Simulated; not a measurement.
# F4Mn2, r2SCAN: a self-consistent calculation at fixed positions

Program: an electronic-structure code (development build), plane waves with its own PAW datasets. The cell is a crystal's, with a point defect. It was generated, and needn't be a real material.

## Input

Lengths are in Å, energies in eV and positions fractional. Keys for the starting density, mixing and convergence are left out.

```yaml
crystal:
  lattice:
    - [5.165505, -0.025533, -0.051884]
    - [-0.025533, 4.621183, -0.093557]
    - [-0.035239, -0.063542, 3.380839]
  atoms:
    - { symbol: F, position: [0.964998, 0.014027, 0.989789] }
    - { symbol: Mn, position: [0.491178, 0.574154, 0.532249] }
    - { symbol: Mn, position: [0.352948, 0.270174, 0.975748] }
    - { symbol: F, position: [0.165535, 0.79363, 0.505974] }
    - { symbol: F, position: [0.669408, 0.651884, 0.92784] }
    - { symbol: F, position: [0.776431, 0.212018, 0.511846] }
kpoints:
  mp_grid: { grid: [4, 4, 5], shift: [0.5, 0.5, 0.5] }
magnetization:
  spin_polarized: false
scf:
  occupations: { method: fermi_dirac }
  lower_state_search: "off"
hamiltonian:
  pseudopotentials: { kind: paw }
  xc: r2scan
basis:
  ecutwfc: 500
```

## Result

- Free energy: -11037.0293 eV per cell, -1839.5049 eV per atom (its zero depends on the PAW datasets)
- Energy extrapolated to zero smearing: -11036.9260 eV per cell
- Valence electrons: 58
- k-points at the start of the run: 40
- Spin: not polarised

Electrons near each atom are the smooth valence density's integral over a sphere (radii in Å: F 0.96, Mn 1.40). The spheres may overlap, only waves up to 11 Å⁻¹ are summed, and the values aren't ionic charges.

| Atom | Electrons |
|---|---|
| F 1 | 6.55 |
| Mn 2 | 15.51 |
| Mn 3 | 13.97 |
| F 4 | 6.61 |
| F 5 | 6.82 |
| F 6 | 6.57 |

Long-wave Fourier components of the smooth valence density, as its integral over the cell times exp(-iG·r), in electrons:

| h k l | d, Å | Re | Im |
|---|---|---|---|
| 1 0 0 | 5.164 | -12.8 | -3.09 |
| 0 1 0 | 4.618 | -6.87 | -2.34 |
| 1 -1 0 | 3.462 | 21.2 | -0.78 |
| 1 1 0 | 3.424 | 17.1 | 1.10 |
| 0 0 1 | 3.378 | -0.60 | 7.42 |
| 1 0 -1 | 2.854 | 4.11 | 0.99 |
| 1 0 1 | 2.801 | 2.17 | -6.11 |
| 0 1 -1 | 2.779 | 8.26 | -7.52 |
| 0 1 1 | 2.677 | 5.95 | -12.9 |
| 2 0 0 | 2.582 | 1.51 | 5.54 |
| 1 1 -1 | 2.458 | -22.4 | 4.19 |
| 1 -1 1 | 2.437 | 16.5 | -1.49 |
| 1 -1 -1 | 2.399 | 16.5 | -10.8 |
| 1 1 1 | 2.355 | -18.7 | 5.18 |

This state isn't known to be the ground state.
